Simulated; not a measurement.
# O6TaYBa2, a composed functional: a self-consistent calculation at fixed positions

Program: an electronic-structure code (development build), plane waves with its own PAW datasets. The cell is a slab in vacuum. It was generated, and needn't be a real material.

## Input

Lengths are in Å, energies in eV and positions fractional. Keys for the starting density, mixing and convergence are left out.

```yaml
crystal:
  lattice:
    - [5.901437, 0.0, 0.0]
    - [-0.0205, -5.909068, 0.0]
    - [0.0, 0.0, 19.28920996]
  atoms:
    - { symbol: O, position: [0.630249, 0.685824, 0.55933913] }
    - { symbol: O, position: [0.119001, 0.618799, 0.55881168] }
    - { symbol: O, position: [0.134672, 0.117352, 0.55436121] }
    - { symbol: O, position: [0.659216, 0.143424, 0.55256747] }
    - { symbol: Ta, position: [0.878146, 0.896694, 0.55193332] }
    - { symbol: O, position: [0.398181, 0.369706, 0.44066087] }
    - { symbol: O, position: [0.868771, 0.886669, 0.44844986] }
    - { symbol: "Y", position: [0.370706, 0.392868, 0.55729508] }
    - { symbol: Ba, position: [0.380202, 0.888942, 0.44724061] }
    - { symbol: Ba, position: [0.888393, 0.383828, 0.45239435] }
kpoints:
  mp_grid: { grid: [3, 3, 1], shift: [0.5, 0.5, 0.0] }
magnetization:
  spin_polarized: false
scf:
  occupations: { method: fermi_dirac }
  lower_state_search: "off"
hamiltonian:
  pseudopotentials: { kind: paw }
  xc:
    exchange: { pbe: { weight: 1.0, kappa: 0.849, mu: 0.1108 } }
    correlation: lyp
efield:
  axis: 3
  dipole_correction: true
  amplitude: -0.003
basis:
  ecutwfc: 420
```

## Result

- Free energy: -28575.2301 eV per cell, -2857.5230 eV per atom (its zero depends on the PAW datasets)
- Energy extrapolated to zero smearing: -28575.2301 eV per cell
- Valence electrons: 80
- k-points at the start of the run: 5
- Spin: not polarised

Electrons near each atom are the smooth valence density's integral over a sphere (radii in Å: O 0.95, Ta 1.40, Y 1.40, Ba 1.40). The spheres may overlap, only waves up to 11 Å⁻¹ are summed, and the values aren't ionic charges.

| Atom | Electrons |
|---|---|
| O 1 | 5.69 |
| O 2 | 5.69 |
| O 3 | 5.71 |
| O 4 | 5.70 |
| Ta 5 | 11.67 |
| O 6 | 5.53 |
| O 7 | 5.60 |
| Y 8 | 9.27 |
| Ba 9 | 7.33 |
| Ba 10 | 7.34 |

Long-wave Fourier components of the smooth valence density, as the integral over the cell of the density times exp(-iG·r), in electrons:

| h k l | d, Å | Re | Im |
|---|---|---|---|
| 0 0 1 | 19.289 | -74.3 | 6.14 |
| 0 0 2 | 9.645 | 58.4 | -11.3 |
| 0 0 3 | 6.430 | -36.4 | 14.6 |
| 0 1 0 | 5.909 | 3.27 | 0.98 |
| 1 0 0 | 5.901 | 1.95 | 2.16 |
| 0 1 1 | 5.650 | -4.27 | -0.50 |
| 0 1 -1 | 5.650 | -2.22 | -1.29 |
| 1 0 1 | 5.643 | -2.52 | -0.96 |
| 1 0 -1 | 5.643 | -1.51 | -3.47 |
| 0 1 2 | 5.039 | 4.92 | -0.14 |
| 0 1 -2 | 5.039 | 1.34 | 1.44 |
| 1 0 2 | 5.034 | 3.02 | 0.10 |
| 1 0 -2 | 5.034 | 1.27 | 4.54 |
| 0 0 4 | 4.822 | 12.8 | -15.8 |

This state isn't known to be the ground state.
